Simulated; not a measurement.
# NaBi3, PBE: a self-consistent calculation at fixed positions

Program: an electronic-structure code (development build), plane waves with its own PAW datasets. The cell is a known structure type with other elements put in, at an estimated volume. It was generated, and needn't be a real material.

## Input

Lengths are in Å, energies in eV and positions fractional. Keys for the starting density, mixing and convergence are left out.

```yaml
crystal:
  lattice:
    - [4.915975, 0.0, 0.0]
    - [0.0, 4.915975, 0.0]
    - [0.0, 0.0, 4.915975]
  atoms:
    - { symbol: Na, position: [0.0, 0.0, 0.0] }
    - { symbol: Bi, position: [0.0, 0.5, 0.5] }
    - { symbol: Bi, position: [0.5, 0.0, 0.5] }
    - { symbol: Bi, position: [0.5, 0.5, 0.0] }
kpoints:
  mp_grid: { grid: [4, 4, 4], shift: [0.0, 0.0, 0.0] }
magnetization:
  spin_polarized: false
scf:
  occupations: { method: fermi_dirac }
  lower_state_search: "off"
hamiltonian:
  pseudopotentials: { kind: paw }
  xc: pbe
basis:
  ecutwfc: 420
```

## Result

- Free energy: -38676.5036 eV per cell, -9669.1259 eV per atom (its zero depends on the PAW datasets)
- Energy extrapolated to zero smearing: -38676.4429 eV per cell
- Valence electrons: 54
- k-points at the start of the run: 10
- Spin: not polarised

Electrons near each atom are the smooth valence density's integral over a sphere (radii in Å: Na 1.40, Bi 1.40). The spheres may overlap, only waves up to 11 Å⁻¹ are summed, and the values aren't ionic charges.

| Atom | Electrons |
|---|---|
| Na 1 | 8.25 |
| Bi 2 | 12.78 |
| Bi 3 | 12.78 |
| Bi 4 | 12.78 |

Long-wave Fourier components of the smooth valence density, as its integral over the cell times exp(-iG·r), in electrons:

| h k l | d, Å | Re | Im |
|---|---|---|---|
| 0 0 1 | 4.916 | -3.72 | 0.00 |
| 0 1 0 | 4.916 | -3.72 | 0.00 |
| 1 0 0 | 4.916 | -3.72 | 0.00 |
| 0 1 1 | 3.476 | -2.13 | 0.00 |
| 0 1 -1 | 3.476 | -2.13 | 0.00 |
| 1 0 1 | 3.476 | -2.13 | 0.00 |
| 1 0 -1 | 3.476 | -2.13 | 0.00 |
| 1 1 0 | 3.476 | -2.13 | 0.00 |
| 1 -1 0 | 3.476 | -2.13 | 0.00 |
| 1 1 1 | 2.838 | 28.6 | 0.00 |
| 1 1 -1 | 2.838 | 28.6 | 0.00 |
| 1 -1 1 | 2.838 | 28.6 | 0.00 |
| 1 -1 -1 | 2.838 | 28.6 | 0.00 |
| 0 0 2 | 2.458 | 24.4 | 0.00 |

This state isn't known to be the ground state.
